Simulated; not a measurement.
# Rh4Si4Nb4, a composed functional: a self-consistent calculation at fixed positions

Program: an electronic-structure code (development build), plane waves with its own PAW datasets. The cell is strained, with displaced atoms. It was generated, and needn't be a real material.

## Input

Lengths are in Å, energies in eV and positions fractional. Keys for the starting density, mixing and convergence are left out.

```yaml
crystal:
  lattice:
    - [6.260831, -0.076431, 0.002715]
    - [-0.044869, 3.859889, -0.019579]
    - [0.003101, -0.038096, 7.492675]
  atoms:
    - { symbol: Rh, position: [0.143461, 0.249991, 0.56333] }
    - { symbol: Rh, position: [0.348723, 0.758188, 0.06162] }
    - { symbol: Rh, position: [0.646746, 0.257498, 0.942815] }
    - { symbol: Rh, position: [0.847665, 0.744663, 0.436052] }
    - { symbol: Si, position: [0.768712, 0.237506, 0.619069] }
    - { symbol: Si, position: [0.727406, 0.754468, 0.125094] }
    - { symbol: Si, position: [0.273852, 0.25876, 0.874314] }
    - { symbol: Si, position: [0.230608, 0.749315, 0.372109] }
    - { symbol: Nb, position: [0.018516, 0.242477, 0.174506] }
    - { symbol: Nb, position: [0.470561, 0.746538, 0.672656] }
    - { symbol: Nb, position: [0.514508, 0.252336, 0.32409] }
    - { symbol: Nb, position: [0.975586, 0.745582, 0.822496] }
kpoints:
  mp_grid: { grid: [3, 5, 3], shift: [0.0, 0.5, 0.5] }
magnetization:
  spin_polarized: false
scf:
  occupations: { method: fermi_dirac }
  lower_state_search: "off"
hamiltonian:
  pseudopotentials: { kind: paw }
  xc: { exchange: r2scan, correlation: pbe }
basis:
  ecutwfc: 500
```

## Result

- Free energy: -46477.8640 eV per cell, -3873.1553 eV per atom (its zero depends on the PAW datasets)
- Energy extrapolated to zero smearing: -46477.7931 eV per cell
- Valence electrons: 136
- k-points at the start of the run: 23
- Spin: not polarised

Electrons near each atom are the smooth valence density's integral over a sphere (radii in Å: Rh 1.40, Si 1.40, Nb 1.40). The spheres may overlap, only waves up to 11 Å⁻¹ are summed, and the values aren't ionic charges.

| Atom | Electrons |
|---|---|
| Rh 1 | 16.62 |
| Rh 2 | 16.64 |
| Rh 3 | 16.62 |
| Rh 4 | 16.63 |
| Si 5 | 3.98 |
| Si 6 | 4.02 |
| Si 7 | 4.01 |
| Si 8 | 3.99 |
| Nb 9 | 11.22 |
| Nb 10 | 11.22 |
| Nb 11 | 11.25 |
| Nb 12 | 11.20 |

Long-wave Fourier components of the smooth valence density, as the integral over the cell of the density times exp(-iG·r), in electrons:

| h k l | d, Å | Re | Im |
|---|---|---|---|
| 0 0 1 | 7.492 | 0.04 | -0.60 |
| 1 0 0 | 6.260 | 0.03 | -0.36 |
| 1 0 1 | 4.805 | -13.7 | 0.50 |
| 1 0 -1 | 4.802 | -14.8 | -0.55 |
| 0 1 0 | 3.859 | -0.41 | 0.00 |
| 0 0 2 | 3.746 | 16.4 | -0.83 |
| 0 1 -1 | 3.445 | 5.83 | 0.55 |
| 0 1 1 | 3.417 | -4.79 | -1.16 |
| 1 -1 0 | 3.320 | 0.06 | -0.88 |
| 1 1 0 | 3.250 | 0.34 | -1.21 |
| 1 0 2 | 3.215 | -24.1 | 0.42 |
| 1 0 -2 | 3.213 | 22.7 | 1.10 |
| 2 0 0 | 3.130 | 9.37 | 1.26 |
| 1 -1 1 | 3.046 | -27.8 | -1.54 |

This state isn't known to be the ground state.
